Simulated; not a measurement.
# Al8Fe4, r2SCAN: a self-consistent calculation at fixed positions

Program: an electronic-structure code (development build), plane waves with its own PAW datasets. The cell is a known structure type with other elements put in, at an estimated volume. It was generated, and needn't be a real material.

## Input

Lengths are in Å, energies in eV and positions fractional. Keys for the starting density, mixing and convergence are left out.

```yaml
crystal:
  lattice:
    - [4.830752, 0.0, 0.0]
    - [-2.415376, 4.183559, 0.0]
    - [0.0, 0.0, 7.859811]
  atoms:
    - { symbol: Al, position: [0.83031, 0.66062, 0.25] }
    - { symbol: Al, position: [0.16969, 0.83031, 0.75] }
    - { symbol: Al, position: [0.33938, 0.16969, 0.25] }
    - { symbol: Al, position: [0.16969, 0.33938, 0.75] }
    - { symbol: Al, position: [0.83031, 0.16969, 0.25] }
    - { symbol: Al, position: [0.66062, 0.83031, 0.75] }
    - { symbol: Al, position: [0.0, 0.0, 0.0] }
    - { symbol: Al, position: [0.0, 0.0, 0.5] }
    - { symbol: Fe, position: [0.3333, 0.6667, 0.06161] }
    - { symbol: Fe, position: [0.6666, 0.3333, 0.56161] }
    - { symbol: Fe, position: [0.3333, 0.6667, 0.43839] }
    - { symbol: Fe, position: [0.6667, 0.3334, 0.93839] }
kpoints:
  mp_grid: { grid: [4, 4, 3], shift: [0.0, 0.0, 0.5] }
magnetization:
  spin_polarized: false
scf:
  occupations: { method: methfessel_paxton, width: 0.0264 }
  lower_state_search: "off"
hamiltonian:
  pseudopotentials: { kind: paw }
  xc: r2scan
basis:
  ecutwfc: 500
```

## Result

- Free energy: -22259.9101 eV per cell, -1854.9925 eV per atom (its zero depends on the PAW datasets)
- Energy extrapolated to zero smearing: -22259.9103 eV per cell
- Valence electrons: 88
- k-points at the start of the run: 17
- Spin: not polarised

Electrons near each atom are the smooth valence density's integral over a sphere (radii in Å: Al 1.40, Fe 1.40). The spheres may overlap, only waves up to 11 Å⁻¹ are summed, and the values aren't ionic charges.

| Atom | Electrons |
|---|---|
| Al 1 | 2.73 |
| Al 2 | 2.72 |
| Al 3 | 2.73 |
| Al 4 | 2.73 |
| Al 5 | 2.72 |
| Al 6 | 2.73 |
| Al 7 | 2.71 |
| Al 8 | 2.71 |
| Fe 9 | 15.53 |
| Fe 10 | 15.53 |
| Fe 11 | 15.53 |
| Fe 12 | 15.53 |

Long-wave Fourier components of the smooth valence density, as the integral over the cell of the density times exp(-iG·r), in electrons:

| h k l | d, Å | Re | Im |
|---|---|---|---|
| 0 1 0 | 4.184 | -22.9 | 0.00 |
| 1 0 0 | 4.184 | -22.9 | 0.00 |
| 1 -1 0 | 4.184 | -22.9 | -0.01 |
| 0 0 2 | 3.930 | 32.6 | 0.00 |
| 0 1 1 | 3.693 | 14.8 | 0.00 |
| 0 1 -1 | 3.693 | -14.8 | 0.01 |
| 1 0 1 | 3.693 | -14.8 | 0.00 |
| 1 0 -1 | 3.693 | 14.8 | 0.01 |
| 1 -1 1 | 3.693 | 14.8 | 0.01 |
| 1 -1 -1 | 3.693 | -14.8 | -0.01 |
| 0 1 2 | 2.864 | -15.5 | 0.00 |
| 0 1 -2 | 2.864 | -15.5 | 0.01 |
| 1 0 2 | 2.864 | -15.5 | 0.00 |
| 1 0 -2 | 2.864 | -15.5 | -0.01 |

This state isn't known to be the ground state. Spin polarisation was switched off, and a magnetic state may lie much lower.
